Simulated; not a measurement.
# Ag2In4Se4, a composed functional: a self-consistent calculation at fixed positions

Program: an electronic-structure code (development build), plane waves with its own PAW datasets. The cell is a known structure type with other elements put in, then strained and with its atoms displaced. It was generated, and needn't be a real material.

## Input

Lengths are in Å, energies in eV and positions fractional. Keys for the starting density, mixing and convergence are left out.

```yaml
crystal:
  lattice:
    - [0.000802, 7.380616, 0.003514]
    - [7.611247, 0.000802, 0.038973]
    - [3.777255, 3.688115, -5.533001]
  atoms:
    - { symbol: Ag, position: [0.062559, 0.033361, 0.942879] }
    - { symbol: Ag, position: [0.774845, 0.253232, 0.455102] }
    - { symbol: In, position: [0.612071, 0.409471, 0.189323] }
    - { symbol: In, position: [0.168119, 0.453722, 0.683706] }
    - { symbol: In, position: [0.209417, 0.414281, 0.172357] }
    - { symbol: In, position: [0.171157, 0.855481, 0.672789] }
    - { symbol: Se, position: [0.912667, 0.634994, 0.699915] }
    - { symbol: Se, position: [0.442933, 0.666908, 0.136296] }
    - { symbol: Se, position: [0.378134, 0.684383, 0.680111] }
    - { symbol: Se, position: [0.426448, 0.208778, 0.147974] }
kpoints:
  mp_grid: { grid: [2, 2, 2], shift: [0, 0, 0] }
magnetization:
  spin_polarized: false
scf:
  occupations: { method: gaussian, width: 0.1 }
hamiltonian:
  pseudopotentials: { kind: paw }
  xc:
    exchange: pbe
    correlation: pbe
    exx: { coeff: 0.293, omega: 0.181 }
basis:
  ecutwfc: 420
```

## Result

The hybrid ran on the mesh above. Its free energy and density were then corrected to a 3×3×3 mesh, by adding the change that a PBE run showed between the two meshes.

- Free energy: -59475.7535 eV per cell, -5947.5753 eV per atom (its zero depends on the PAW datasets)
- Valence electrons: 154
- k-points at the start of the run: 8
- Spin: not polarised

Electrons near each atom are the smooth valence density's integral over a sphere (radii in Å: Ag 1.40, In 1.40, Se 1.40). The spheres may overlap, only waves up to 11 Å⁻¹ are summed, and the values aren't ionic charges.

| Atom | Electrons |
|---|---|
| Ag 1 | 17.96 |
| Ag 2 | 18.00 |
| In 3 | 11.88 |
| In 4 | 11.75 |
| In 5 | 11.81 |
| In 6 | 12.09 |
| Se 7 | 15.30 |
| Se 8 | 15.28 |
| Se 9 | 15.78 |
| Se 10 | 15.43 |

Long-wave Fourier components of the smooth valence density, as its integral over the cell times exp(-iG·r), in electrons:

| h k l | d, Å | Re | Im |
|---|---|---|---|
| 0 1 0 | 6.309 | -25.4 | -4.17 |
| 0 1 1 | 6.249 | -31.0 | 3.83 |
| 1 0 0 | 6.150 | -1.11 | -26.6 |
| 1 0 1 | 6.145 | 4.22 | 21.3 |
| 0 0 1 | 5.554 | 6.58 | 5.23 |
| 1 1 1 | 5.299 | 1.04 | -6.05 |
| 1 -1 0 | 5.298 | -2.81 | -0.67 |
| 1 1 0 | 3.849 | 32.3 | -0.93 |
| 1 -1 1 | 3.846 | 38.4 | -13.5 |
| 1 -1 -1 | 3.821 | 36.3 | 6.22 |
| 1 1 2 | 3.819 | 35.1 | -6.83 |
| 0 2 1 | 3.805 | 33.1 | 2.18 |
| 2 0 1 | 3.690 | 31.1 | -12.7 |
| 0 1 -1 | 3.343 | 43.8 | -8.04 |

This state isn't known to be the ground state.
